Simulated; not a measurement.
# Cu2Cl4Ca4O4, PBE: a self-consistent calculation at fixed positions

Program: an electronic-structure code (development build), plane waves with its own PAW datasets. The cell matches entry 1550295 of the Crystallography Open Database, at 0.982 times its volume per atom.

## Input

Lengths are in Å, energies in eV and positions fractional. Keys for the starting density, mixing and convergence are left out.

```yaml
crystal:
  lattice:
    - [0.0, 0.0, 14.93984008]
    - [3.84426005, 0.0, 0.0]
    - [0.0, 3.84426005, 0.0]
  atoms:
    - { symbol: Cu, position: [0.0, 0.5, 0.5] }
    - { symbol: Cu, position: [0.5, 0.0, 0.0] }
    - { symbol: Cl, position: [0.31738, 0.0, 0.0] }
    - { symbol: Cl, position: [0.81738, 0.5, 0.5] }
    - { symbol: Cl, position: [0.18262, 0.5, 0.5] }
    - { symbol: Cl, position: [0.68262, 0.0, 0.0] }
    - { symbol: Ca, position: [0.10434, 0.0, 0.0] }
    - { symbol: Ca, position: [0.60434, 0.5, 0.5] }
    - { symbol: Ca, position: [0.39566, 0.5, 0.5] }
    - { symbol: Ca, position: [0.89566, 0.0, 0.0] }
    - { symbol: O, position: [0.0, 0.0, 0.5] }
    - { symbol: O, position: [0.5, 0.5, 0.0] }
    - { symbol: O, position: [0.0, 0.5, 0.0] }
    - { symbol: O, position: [0.5, 0.0, 0.5] }
kpoints:
  mp_grid: { grid: [2, 5, 5], shift: [0.0, 0.5, 0.5] }
magnetization:
  spin_polarized: true
scf:
  occupations: { method: fermi_dirac }
hamiltonian:
  pseudopotentials: { kind: paw }
  xc: pbe
basis:
  ecutwfc: 420
```

## Result

- Free energy: -27123.9862 eV per cell, -1937.4276 eV per atom (its zero depends on the PAW datasets)
- Energy extrapolated to zero smearing: -27123.9407 eV per cell
- Valence electrons: 130
- k-points at the start of the run: 12
- Spin: collinear, with every site's spin moment under 0.01 μB

Electrons near each atom are the smooth valence density's integral over a sphere (radii in Å: Cu 1.40, Cl 1.28, Ca 1.40, O 0.95). The spheres may overlap, only waves up to 11 Å⁻¹ are summed, and the values aren't ionic charges.

| Atom | Electrons |
|---|---|
| Cu 1 | 19.36 |
| Cu 2 | 19.36 |
| Cl 3 | 6.26 |
| Cl 4 | 6.26 |
| Cl 5 | 6.26 |
| Cl 6 | 6.26 |
| Ca 7 | 8.48 |
| Ca 8 | 8.48 |
| Ca 9 | 8.48 |
| Ca 10 | 8.48 |
| O 11 | 5.70 |
| O 12 | 5.70 |
| O 13 | 5.70 |
| O 14 | 5.70 |

Long-wave Fourier components of the smooth valence density, as its integral over the cell times exp(-iG·r), in electrons:

| h k l | d, Å | Re | Im |
|---|---|---|---|
| 2 0 0 | 7.470 | 51.6 | 0.00 |
| 4 0 0 | 3.735 | 26.7 | 0.00 |
| 1 0 1 | 3.723 | -18.0 | 0.00 |
| 1 0 -1 | 3.723 | -18.0 | 0.00 |
| 1 1 0 | 3.723 | -18.0 | 0.00 |
| 1 -1 0 | 3.723 | -18.0 | 0.00 |
| 3 0 1 | 3.043 | -23.9 | 0.00 |
| 3 0 -1 | 3.043 | -23.9 | 0.00 |
| 3 1 0 | 3.043 | -23.9 | 0.00 |
| 3 -1 0 | 3.043 | -23.9 | 0.00 |
| 0 1 1 | 2.718 | 43.5 | 0.00 |
| 0 1 -1 | 2.718 | 43.5 | 0.00 |
| 2 1 1 | 2.554 | 8.65 | 0.00 |
| 2 1 -1 | 2.554 | 8.65 | 0.00 |

This state isn't known to be the ground state.
